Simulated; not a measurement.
# Si4Co6La2, PBE: a self-consistent calculation at fixed positions

Program: an electronic-structure code (development build), plane waves with its own PAW datasets. The cell is a known structure type with other elements put in, then strained and with its atoms displaced. It was generated, and needn't be a real material.

## Input

Lengths are in Å, energies in eV and positions fractional. Keys for the starting density, mixing and convergence are left out.

```yaml
crystal:
  lattice:
    - [2.83387, 4.88301, 0.00063]
    - [-2.833822, 4.882983, -0.02504]
    - [0.0322, -0.017679, 7.042479]
  atoms:
    - { symbol: Si, position: [0.372315, 0.306855, 0.020771] }
    - { symbol: Si, position: [0.660789, 0.662082, 0.461105] }
    - { symbol: Si, position: [0.690772, 0.660463, 0.034417] }
    - { symbol: Si, position: [0.312034, 0.353866, 0.525708] }
    - { symbol: Co, position: [0.459254, 0.517715, 0.278514] }
    - { symbol: Co, position: [0.494147, 0.005639, 0.754025] }
    - { symbol: Co, position: [0.048291, 0.441922, 0.249566] }
    - { symbol: Co, position: [0.518854, 0.490794, 0.756257] }
    - { symbol: Co, position: [0.487425, 0.037983, 0.26659] }
    - { symbol: Co, position: [0.01482, 0.48196, 0.721744] }
    - { symbol: La, position: [0.011095, 0.032821, 0.984514] }
    - { symbol: La, position: [0.016443, 0.004637, 0.518346] }
kpoints:
  mp_grid: { grid: [4, 4, 3], shift: [0.5, 0.5, 0.5] }
magnetization:
  spin_polarized: false
scf:
  occupations: { method: fermi_dirac }
  lower_state_search: "off"
hamiltonian:
  pseudopotentials: { kind: paw }
  xc: pbe
basis:
  ecutwfc: 420
```

## Result

- Free energy: -45804.7077 eV per cell, -3817.0590 eV per atom (its zero depends on the PAW datasets)
- Energy extrapolated to zero smearing: -45804.5871 eV per cell
- Valence electrons: 140
- k-points at the start of the run: 24
- Spin: not polarised

Electrons near each atom are the smooth valence density's integral over a sphere (radii in Å: Si 1.40, Co 1.39, La 1.40). The spheres may overlap, only waves up to 11 Å⁻¹ are summed, and the values aren't ionic charges.

| Atom | Electrons |
|---|---|
| Si 1 | 3.73 |
| Si 2 | 3.71 |
| Si 3 | 3.37 |
| Si 4 | 4.13 |
| Co 5 | 17.03 |
| Co 6 | 16.65 |
| Co 7 | 17.02 |
| Co 8 | 16.64 |
| Co 9 | 17.01 |
| Co 10 | 16.84 |
| La 11 | 8.24 |
| La 12 | 8.25 |

Long-wave Fourier components of the smooth valence density, as its integral over the cell times exp(-iG·r), in electrons:

| h k l | d, Å | Re | Im |
|---|---|---|---|
| 0 0 1 | 7.042 | -6.25 | 0.61 |
| 1 0 0 | 4.902 | -20.8 | -10.7 |
| 0 1 0 | 4.902 | -20.1 | -12.2 |
| 1 1 0 | 4.883 | -20.9 | -0.37 |
| 0 1 -1 | 4.043 | 6.78 | -2.29 |
| 1 0 1 | 4.033 | -7.50 | 3.29 |
| 1 1 -1 | 4.022 | -2.69 | -3.15 |
| 1 0 -1 | 4.013 | 8.02 | 0.39 |
| 0 1 1 | 4.004 | 0.73 | 0.14 |
| 1 1 1 | 4.003 | 5.29 | 0.76 |
| 0 0 2 | 3.521 | -63.6 | 3.47 |
| 0 1 -2 | 2.874 | 28.9 | 5.15 |
| 1 0 2 | 2.867 | 30.1 | -5.68 |
| 1 1 -2 | 2.863 | 30.0 | -9.88 |

This state isn't known to be the ground state.
